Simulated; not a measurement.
# In2ZnMg4, PBE: a self-consistent calculation at fixed positions

Program: an electronic-structure code (development build), plane waves with its own PAW datasets. The cell is a known structure type with other elements put in, at an estimated volume. It was generated, and needn't be a real material.

## Input

Lengths are in Å, energies in eV and positions fractional. Keys for the starting density, mixing and convergence are left out.

```yaml
crystal:
  lattice:
    - [0.0, 5.324274, 0.0]
    - [5.324274, 0.0, 0.0]
    - [2.662137, 2.662137, -5.322535]
  atoms:
    - { symbol: In, position: [0.5, 0.5, 0.0] }
    - { symbol: In, position: [0.75, 0.25, 0.5] }
    - { symbol: Zn, position: [0.0, 0.0, 0.0] }
    - { symbol: Mg, position: [0.375, 0.375, 0.75] }
    - { symbol: Mg, position: [0.625, 0.125, 0.25] }
    - { symbol: Mg, position: [0.875, 0.875, 0.75] }
    - { symbol: Mg, position: [0.125, 0.625, 0.25] }
kpoints:
  mp_grid: { grid: [4, 4, 4], shift: [0.0, 0.0, 0.5] }
magnetization:
  spin_polarized: false
scf:
  occupations: { method: fermi_dirac }
  lower_state_search: "off"
hamiltonian:
  pseudopotentials: { kind: paw }
  xc: pbe
basis:
  ecutwfc: 420
```

## Result

- Free energy: -22199.1891 eV per cell, -3171.3127 eV per atom (its zero depends on the PAW datasets)
- Energy extrapolated to zero smearing: -22199.1491 eV per cell
- Valence electrons: 78
- k-points at the start of the run: 12
- Spin: not polarised

Electrons near each atom are the smooth valence density's integral over a sphere (radii in Å: In 1.40, Zn 1.40, Mg 1.40). The spheres may overlap, only waves up to 11 Å⁻¹ are summed, and the values aren't ionic charges.

| Atom | Electrons |
|---|---|
| In 1 | 11.95 |
| In 2 | 11.95 |
| Zn 3 | 11.48 |
| Mg 4 | 9.44 |
| Mg 5 | 9.44 |
| Mg 6 | 9.44 |
| Mg 7 | 9.44 |

Long-wave Fourier components of the smooth valence density, as its integral over the cell times exp(-iG·r), in electrons:

| h k l | d, Å | Re | Im |
|---|---|---|---|
| 0 0 1 | 5.322 | 10.6 | 0.00 |
| 0 1 0 | 4.762 | 0.01 | -10.3 |
| 0 1 1 | 4.762 | 0.01 | 10.3 |
| 1 0 0 | 4.762 | 0.01 | 10.3 |
| 1 0 1 | 4.762 | 0.01 | -10.3 |
| 1 1 1 | 3.765 | 9.49 | 0.00 |
| 1 -1 0 | 3.765 | 9.49 | 0.00 |
| 1 1 0 | 3.074 | 23.9 | 28.5 |
| 1 1 2 | 3.074 | 23.9 | -28.5 |
| 1 -1 1 | 3.074 | 23.9 | 28.5 |
| 1 -1 -1 | 3.074 | 23.9 | -28.5 |
| 0 1 2 | 2.953 | 0.91 | -7.43 |
| 0 1 -1 | 2.953 | 0.91 | 7.43 |
| 1 0 2 | 2.953 | 0.91 | 7.43 |

This state isn't known to be the ground state.
